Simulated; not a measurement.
# Li4Pd4TmS2Rb, a composed functional: a self-consistent calculation at fixed positions

Program: an electronic-structure code (development build), plane waves with its own PAW datasets. The cell is a stack of two films. It was generated, and needn't be a real material.

## Input

Lengths are in Å, energies in eV and positions fractional. Keys for the starting density, mixing and convergence are left out.

```yaml
crystal:
  lattice:
    - [3.717806, 0.008765, 0.032021]
    - [1.866493, 3.040283, 0.051242]
    - [0.162541, 0.206504, 17.855392]
  atoms:
    - { symbol: Li, position: [0.280941, 0.836579, 0.088624] }
    - { symbol: Li, position: [0.580942, 0.175871, 0.205446] }
    - { symbol: Li, position: [0.961342, 0.491151, 0.322853] }
    - { symbol: Li, position: [0.270907, 0.872104, 0.444694] }
    - { symbol: Pd, position: [0.610525, 0.198374, 0.027148] }
    - { symbol: Pd, position: [0.927751, 0.48399, 0.147803] }
    - { symbol: Pd, position: [0.277718, 0.847482, 0.263484] }
    - { symbol: Pd, position: [0.604595, 0.166947, 0.385158] }
    - { symbol: Tm, position: [0.916132, 0.522411, 0.820883] }
    - { symbol: S, position: [0.545833, 0.205552, 0.915421] }
    - { symbol: S, position: [0.216715, 0.905642, 0.724177] }
    - { symbol: Rb, position: [0.566728, 0.182693, 0.578354] }
kpoints:
  mp_grid: { grid: [6, 6, 1], shift: [0.5, 0.0, 0.5] }
magnetization:
  spin_polarized: false
scf:
  occupations: { method: methfessel_paxton, width: 0.188 }
  lower_state_search: "off"
hamiltonian:
  pseudopotentials: { kind: paw }
  xc: { exchange: { pbe: 0.75, slater: 0.25 }, correlation: pbe }
basis:
  ecutwfc: 420
```

## Result

- Free energy: -46374.2784 eV per cell, -3864.5232 eV per atom (its zero depends on the PAW datasets)
- Energy extrapolated to zero smearing: -46374.2836 eV per cell
- Valence electrons: 128
- k-points at the start of the run: 18
- Spin: not polarised

Electrons near each atom are the smooth valence density's integral over a sphere (radii in Å: Li 1.40, Pd 1.40, Tm 1.40, S 1.32, Rb 1.40). The spheres may overlap, only waves up to 11 Å⁻¹ are summed, and the values aren't ionic charges.

| Atom | Electrons |
|---|---|
| Li 1 | 3.85 |
| Li 2 | 3.95 |
| Li 3 | 3.82 |
| Li 4 | 3.21 |
| Pd 5 | 17.56 |
| Pd 6 | 17.33 |
| Pd 7 | 17.35 |
| Pd 8 | 17.30 |
| Tm 9 | 21.01 |
| S 10 | 5.76 |
| S 11 | 5.34 |
| Rb 12 | 7.50 |

Long-wave Fourier components of the smooth valence density, as its integral over the cell times exp(-iG·r), in electrons:

| h k l | d, Å | Re | Im |
|---|---|---|---|
| 0 0 1 | 17.850 | 18.8 | -21.3 |
| 0 0 2 | 8.925 | -16.0 | 11.1 |
| 0 0 3 | 5.950 | -7.19 | -11.1 |
| 0 0 4 | 4.462 | -7.03 | -19.7 |
| 0 0 5 | 3.570 | 24.9 | -8.19 |
| 1 1 0 | 3.177 | -7.88 | 6.08 |
| 1 0 0 | 3.164 | -2.69 | 14.1 |
| 1 1 1 | 3.142 | -9.29 | -16.8 |
| 1 0 1 | 3.117 | 2.89 | 20.8 |
| 1 0 -1 | 3.114 | 18.0 | -2.02 |
| 1 1 -1 | 3.113 | -9.81 | 9.37 |
| 0 1 0 | 3.035 | -5.12 | -14.4 |
| 1 1 2 | 3.019 | 2.75 | 24.9 |
| 0 1 1 | 3.004 | -16.2 | -15.8 |

This state isn't known to be the ground state.
